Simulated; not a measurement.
# Pb3Th, a composed functional: a self-consistent calculation at fixed positions

Program: an electronic-structure code (development build), plane waves with its own PAW datasets. The cell is strained, with displaced atoms. It was generated, and needn't be a real material.

## Input

Lengths are in Å, energies in eV and positions fractional. Keys for the starting density, mixing and convergence are left out.

```yaml
crystal:
  lattice:
    - [4.909096, -0.061307, -0.066171]
    - [-0.061307, 4.777943, -0.037665]
    - [-0.066171, -0.037665, 4.799929]
  atoms:
    - { symbol: Pb, position: [0.977714, 0.493192, 0.471716] }
    - { symbol: Pb, position: [0.435349, 0.981443, 0.505719] }
    - { symbol: Pb, position: [0.459281, 0.493826, 0.030688] }
    - { symbol: Th, position: [0.055917, 0.035971, 0.006288] }
kpoints:
  mp_grid: { grid: [4, 4, 4], shift: [0.0, 0.5, 0.5] }
magnetization:
  spin_polarized: false
scf:
  occupations: { method: fermi_dirac }
  lower_state_search: "off"
hamiltonian:
  pseudopotentials: { kind: paw }
  xc:
    exchange: { pbe: { weight: 1.0, kappa: 0.561, mu: 0.22 } }
    correlation: lyp
basis:
  ecutwfc: 420
```

## Result

- Free energy: -48838.3728 eV per cell, -12209.5932 eV per atom (its zero depends on the PAW datasets)
- Energy extrapolated to zero smearing: -48838.3155 eV per cell
- Valence electrons: 54
- k-points at the start of the run: 32
- Spin: not polarised

Electrons near each atom are the smooth valence density's integral over a sphere (radii in Å: Pb 1.40, Th 1.40). The spheres may overlap, only waves up to 11 Å⁻¹ are summed, and the values aren't ionic charges.

| Atom | Electrons |
|---|---|
| Pb 1 | 12.18 |
| Pb 2 | 12.22 |
| Pb 3 | 12.22 |
| Th 4 | 8.66 |

Long-wave Fourier components of the smooth valence density, as its integral over the cell times exp(-iG·r), in electrons:

| h k l | d, Å | Re | Im |
|---|---|---|---|
| 1 0 0 | 4.907 | -2.60 | -8.15 |
| 0 0 1 | 4.798 | -3.31 | -3.84 |
| 0 1 0 | 4.776 | -3.53 | -1.30 |
| 1 0 -1 | 3.479 | -3.92 | -1.32 |
| 1 -1 0 | 3.467 | -3.54 | -2.13 |
| 0 1 -1 | 3.413 | -3.55 | -5.27 |
| 1 0 1 | 3.384 | -4.28 | -2.04 |
| 1 1 0 | 3.379 | -3.69 | -5.99 |
| 0 1 1 | 3.358 | -4.03 | 1.17 |
| 1 -1 -1 | 2.821 | 23.3 | 4.17 |
| 1 1 -1 | 2.803 | 21.8 | 5.26 |
| 1 -1 1 | 2.800 | 23.6 | 3.22 |
| 1 1 1 | 2.724 | 21.3 | 4.39 |
| 2 0 0 | 2.453 | 16.5 | 7.21 |

This state isn't known to be the ground state.
